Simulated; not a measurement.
# Fe5Dy, PBE: a self-consistent calculation at fixed positions

Program: an electronic-structure code (development build), plane waves with its own PAW datasets. The cell is strained, with displaced atoms. It was generated, and needn't be a real material.

## Input

Lengths are in Å, energies in eV and positions fractional. Keys for the starting density, mixing and convergence are left out.

```yaml
crystal:
  lattice:
    - [2.27722, 4.083117, 0.158015]
    - [-2.450333, 4.183064, 0.068307]
    - [0.075062, 0.109334, 4.014678]
  atoms:
    - { symbol: Fe, position: [0.342946, 0.295046, 0.98614] }
    - { symbol: Fe, position: [0.670381, 0.683944, 0.996227] }
    - { symbol: Fe, position: [0.5003, 0.477729, 0.476119] }
    - { symbol: Fe, position: [0.408976, 0.099829, 0.526431] }
    - { symbol: Fe, position: [0.965822, 0.514925, 0.526928] }
    - { symbol: Dy, position: [0.942463, 0.055639, 0.045288] }
kpoints:
  mp_grid: { grid: [5, 4, 5], shift: [0.0, 0.5, 0.0] }
magnetization:
  spin_polarized: false
scf:
  occupations: { method: fermi_dirac }
  lower_state_search: "off"
hamiltonian:
  pseudopotentials: { kind: paw }
  xc: pbe
basis:
  ecutwfc: 420
```

## Result

- Free energy: -33001.4634 eV per cell, -5500.2439 eV per atom (its zero depends on the PAW datasets)
- Energy extrapolated to zero smearing: -33001.0119 eV per cell
- Valence electrons: 100
- k-points at the start of the run: 50
- Spin: not polarised

Electrons near each atom are the smooth valence density's integral over a sphere (radii in Å: Fe 1.40, Dy 1.40). The spheres may overlap, only waves up to 11 Å⁻¹ are summed, and the values aren't ionic charges.

| Atom | Electrons |
|---|---|
| Fe 1 | 16.57 |
| Fe 2 | 16.11 |
| Fe 3 | 16.35 |
| Fe 4 | 16.88 |
| Fe 5 | 16.55 |
| Dy 6 | 18.26 |

Long-wave Fourier components of the smooth valence density, as its integral over the cell times exp(-iG·r), in electrons:

| h k l | d, Å | Re | Im |
|---|---|---|---|
| 0 1 0 | 4.177 | -10.3 | -14.4 |
| 1 1 0 | 4.125 | -14.6 | 0.75 |
| 1 0 0 | 4.023 | -10.7 | 1.65 |
| 0 0 1 | 4.008 | 1.87 | -0.38 |
| 1 1 1 | 2.958 | 8.79 | -10.9 |
| 1 0 1 | 2.930 | 11.6 | 6.45 |
| 0 1 -1 | 2.902 | 16.4 | 4.87 |
| 0 1 1 | 2.883 | 16.7 | 0.16 |
| 1 1 -1 | 2.798 | 8.65 | 8.42 |
| 1 0 -1 | 2.757 | 6.38 | 9.90 |
| 1 2 0 | 2.423 | 21.3 | 2.08 |
| 1 -1 0 | 2.361 | 23.6 | -8.76 |
| 2 1 0 | 2.333 | 18.2 | 3.61 |
| 1 2 1 | 2.101 | 28.6 | -4.65 |

This state isn't known to be the ground state.
